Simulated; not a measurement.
# CdNa4P2, a composed functional: a self-consistent calculation at fixed positions

Program: an electronic-structure code (development build), plane waves with its own PAW datasets. The cell is a known structure type with other elements put in, at an estimated volume, with no exact symmetry. It was generated, and needn't be a real material.

## Input

Lengths are in Å, energies in eV and positions fractional. Keys for the starting density, mixing and convergence are left out.

```yaml
crystal:
  lattice:
    - [2.83690743, 5.05304412, -0.16952637]
    - [-2.93244807, 5.10820488, -0.08687314]
    - [-3.03146465, 1.48674073, 9.21670239]
  atoms:
    - { symbol: Cd, position: [0.990645, 0.992401, 0.005953] }
    - { symbol: Na, position: [0.348695, 0.222358, 0.180323] }
    - { symbol: Na, position: [0.610024, 0.791001, 0.826517] }
    - { symbol: P, position: [0.107077, 0.799885, 0.258225] }
    - { symbol: P, position: [0.931386, 0.192665, 0.734548] }
    - { symbol: Na, position: [0.227422, 0.565075, 0.619699] }
    - { symbol: Na, position: [0.807341, 0.391407, 0.377678] }
kpoints:
  mp_grid: { grid: [4, 4, 2], shift: [0.5, 0.0, 0.5] }
magnetization:
  spin_polarized: false
scf:
  occupations: { method: fermi_dirac }
  lower_state_search: "off"
hamiltonian:
  pseudopotentials: { kind: paw }
  xc: { exchange: r2scan, correlation: pbesol }
basis:
  ecutwfc: 500
```

## Result

- Free energy: -15763.6091 eV per cell, -2251.9442 eV per atom (its zero depends on the PAW datasets)
- Energy extrapolated to zero smearing: -15763.6087 eV per cell
- Valence electrons: 66
- k-points at the start of the run: 16
- Spin: not polarised

Electrons near each atom are the smooth valence density's integral over a sphere (radii in Å: Cd 1.40, Na 1.40, P 1.39). The spheres may overlap, only waves up to 11 Å⁻¹ are summed, and the values aren't ionic charges.

| Atom | Electrons |
|---|---|
| Cd 1 | 18.83 |
| Na 2 | 8.11 |
| Na 3 | 8.11 |
| P 4 | 4.34 |
| P 5 | 4.21 |
| Na 6 | 8.09 |
| Na 7 | 8.09 |

Long-wave Fourier components of the smooth valence density, as its integral over the cell times exp(-iG·r), in electrons:

| h k l | d, Å | Re | Im |
|---|---|---|---|
| 0 0 1 | 9.206 | 13.5 | -0.95 |
| 1 1 0 | 5.037 | 14.1 | 0.20 |
| 0 1 1 | 4.975 | 15.9 | 1.83 |
| 1 0 0 | 4.850 | 16.4 | -1.53 |
| 1 0 -1 | 4.754 | 12.5 | 3.43 |
| 0 1 0 | 4.749 | 9.45 | -1.03 |
| 1 1 1 | 4.687 | 8.62 | 0.43 |
| 0 0 2 | 4.603 | 0.86 | -1.16 |
| 1 1 -1 | 4.193 | 5.83 | 1.60 |
| 0 1 2 | 4.081 | 6.64 | 1.55 |
| 1 0 1 | 3.942 | 5.42 | -1.59 |
| 1 0 -2 | 3.791 | 38.2 | 3.57 |
| 0 1 -1 | 3.730 | 37.6 | 2.80 |
| 1 1 2 | 3.646 | 37.5 | 1.89 |

This state isn't known to be the ground state.
